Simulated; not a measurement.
# B2I6, PBE: a self-consistent calculation at fixed positions

Program: an electronic-structure code (development build), plane waves with its own PAW datasets. The cell matches entry 1511188 of the Crystallography Open Database, at 1.017 times its volume per atom.

## Input

Lengths are in Å, energies in eV and positions fractional. Keys for the starting density, mixing and convergence are left out.

```yaml
crystal:
  lattice:
    - [7.030862, 0.0, 0.0]
    - [-3.515431, 6.088908, 0.0]
    - [0.0, 0.0, 7.406296]
  atoms:
    - { symbol: B, position: [0.3333, 0.6667, 0.25] }
    - { symbol: B, position: [0.6666, 0.3333, 0.75] }
    - { symbol: I, position: [0.0393, 0.357, 0.25] }
    - { symbol: I, position: [0.6823, 0.0393, 0.75] }
    - { symbol: I, position: [0.643, 0.6823, 0.25] }
    - { symbol: I, position: [0.9607, 0.643, 0.75] }
    - { symbol: I, position: [0.3177, 0.9607, 0.25] }
    - { symbol: I, position: [0.357, 0.3177, 0.75] }
kpoints:
  mp_grid: { grid: [3, 3, 3], shift: [0.0, 0.0, 0.5] }
magnetization:
  spin_polarized: false
scf:
  occupations: { method: fermi_dirac }
  lower_state_search: "off"
hamiltonian:
  pseudopotentials: { kind: paw }
  xc: pbe
basis:
  ecutwfc: 420
```

## Result

- Free energy: -45389.6185 eV per cell, -5673.7023 eV per atom (its zero depends on the PAW datasets)
- Energy extrapolated to zero smearing: -45389.6185 eV per cell
- Valence electrons: 108
- k-points at the start of the run: 10
- Spin: not polarised

Electrons near each atom are the smooth valence density's integral over a sphere (radii in Å: B 1.15, I 1.40). The spheres may overlap, only waves up to 11 Å⁻¹ are summed, and the values aren't ionic charges.

| Atom | Electrons |
|---|---|
| B 1 | 2.82 |
| B 2 | 2.82 |
| I 3 | 15.15 |
| I 4 | 15.15 |
| I 5 | 15.15 |
| I 6 | 15.15 |
| I 7 | 15.15 |
| I 8 | 15.15 |

Long-wave Fourier components of the smooth valence density, as its integral over the cell times exp(-iG·r), in electrons:

| h k l | d, Å | Re | Im |
|---|---|---|---|
| 0 1 0 | 6.089 | -4.32 | 0.00 |
| 1 0 0 | 6.089 | -4.32 | 0.00 |
| 1 -1 0 | 6.089 | -4.32 | 0.00 |
| 0 1 1 | 4.703 | 13.6 | 0.00 |
| 0 1 -1 | 4.703 | -13.6 | 0.00 |
| 1 0 1 | 4.703 | -13.6 | 0.00 |
| 1 0 -1 | 4.703 | 13.6 | 0.00 |
| 1 -1 1 | 4.703 | 13.6 | 0.00 |
| 1 -1 -1 | 4.703 | -13.6 | 0.00 |
| 0 0 2 | 3.703 | -74.1 | 0.00 |
| 1 1 0 | 3.515 | -29.5 | 0.00 |
| 1 -2 0 | 3.515 | -29.5 | 0.00 |
| 2 -1 0 | 3.515 | -29.5 | 0.00 |
| 1 1 1 | 3.176 | -52.5 | 0.00 |

This state isn't known to be the ground state.
